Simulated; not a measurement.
# BaAs6Sr, RPBE: a self-consistent calculation at fixed positions

Program: an electronic-structure code (development build), plane waves with its own PAW datasets. The cell is disordered. It was generated, and needn't be a real material.

## Input

Lengths are in Å, energies in eV and positions fractional. Keys for the starting density, mixing and convergence are left out.

```yaml
crystal:
  lattice:
    - [6.306628, 0.711506, 0.450935]
    - [0.674065, 6.082393, 0.803428]
    - [-0.569368, 0.462195, 5.147776]
  atoms:
    - { symbol: Ba, position: [0.159124, 0.265965, 0.11877] }
    - { symbol: As, position: [0.636278, 0.079245, 0.422543] }
    - { symbol: As, position: [0.844836, 0.565371, 0.621318] }
    - { symbol: As, position: [0.661985, 0.261962, 0.873568] }
    - { symbol: As, position: [0.951065, 0.835969, 0.228926] }
    - { symbol: As, position: [0.649237, 0.843103, 0.895644] }
    - { symbol: As, position: [0.451794, 0.494619, 0.433159] }
    - { symbol: Sr, position: [0.194119, 0.824426, 0.738058] }
kpoints:
  mp_grid: { grid: [3, 3, 4], shift: [0.0, 0.0, 0.5] }
magnetization:
  spin_polarized: false
scf:
  occupations: { method: cold, width: 0.1154 }
  lower_state_search: "off"
hamiltonian:
  pseudopotentials: { kind: paw }
  xc: rpbe
basis:
  ecutwfc: 420
```

## Result

- Free energy: -38682.0411 eV per cell, -4835.2551 eV per atom (its zero depends on the PAW datasets)
- Energy extrapolated to zero smearing: -38682.0424 eV per cell
- Valence electrons: 110
- k-points at the start of the run: 18
- Spin: not polarised

Electrons near each atom are the smooth valence density's integral over a sphere (radii in Å: Ba 1.40, As 1.40, Sr 1.40). The spheres may overlap, only waves up to 11 Å⁻¹ are summed, and the values aren't ionic charges.

| Atom | Electrons |
|---|---|
| Ba 1 | 7.45 |
| As 2 | 14.04 |
| As 3 | 14.07 |
| As 4 | 14.05 |
| As 5 | 14.20 |
| As 6 | 14.09 |
| As 7 | 13.98 |
| Sr 8 | 8.13 |

Long-wave Fourier components of the smooth valence density, as its integral over the cell times exp(-iG·r), in electrons:

| h k l | d, Å | Re | Im |
|---|---|---|---|
| 1 0 0 | 6.176 | -9.54 | 29.9 |
| 0 1 0 | 5.867 | 2.03 | 7.51 |
| 0 0 1 | 5.074 | -7.24 | 4.52 |
| 1 1 0 | 4.874 | 1.46 | 23.7 |
| 0 1 1 | 4.330 | 11.6 | -8.94 |
| 1 0 -1 | 4.081 | 16.7 | 7.41 |
| 1 -1 0 | 3.823 | 1.23 | -9.02 |
| 1 0 1 | 3.778 | -4.74 | -5.88 |
| 1 1 1 | 3.743 | 11.9 | -9.41 |
| 0 1 -1 | 3.483 | 15.1 | 5.88 |
| 1 -1 -1 | 3.377 | -5.48 | 25.2 |
| 1 1 -1 | 3.325 | -21.9 | -1.29 |
| 2 0 0 | 3.088 | -0.89 | -14.0 |
| 2 1 0 | 3.049 | -19.2 | -19.5 |

This state isn't known to be the ground state.
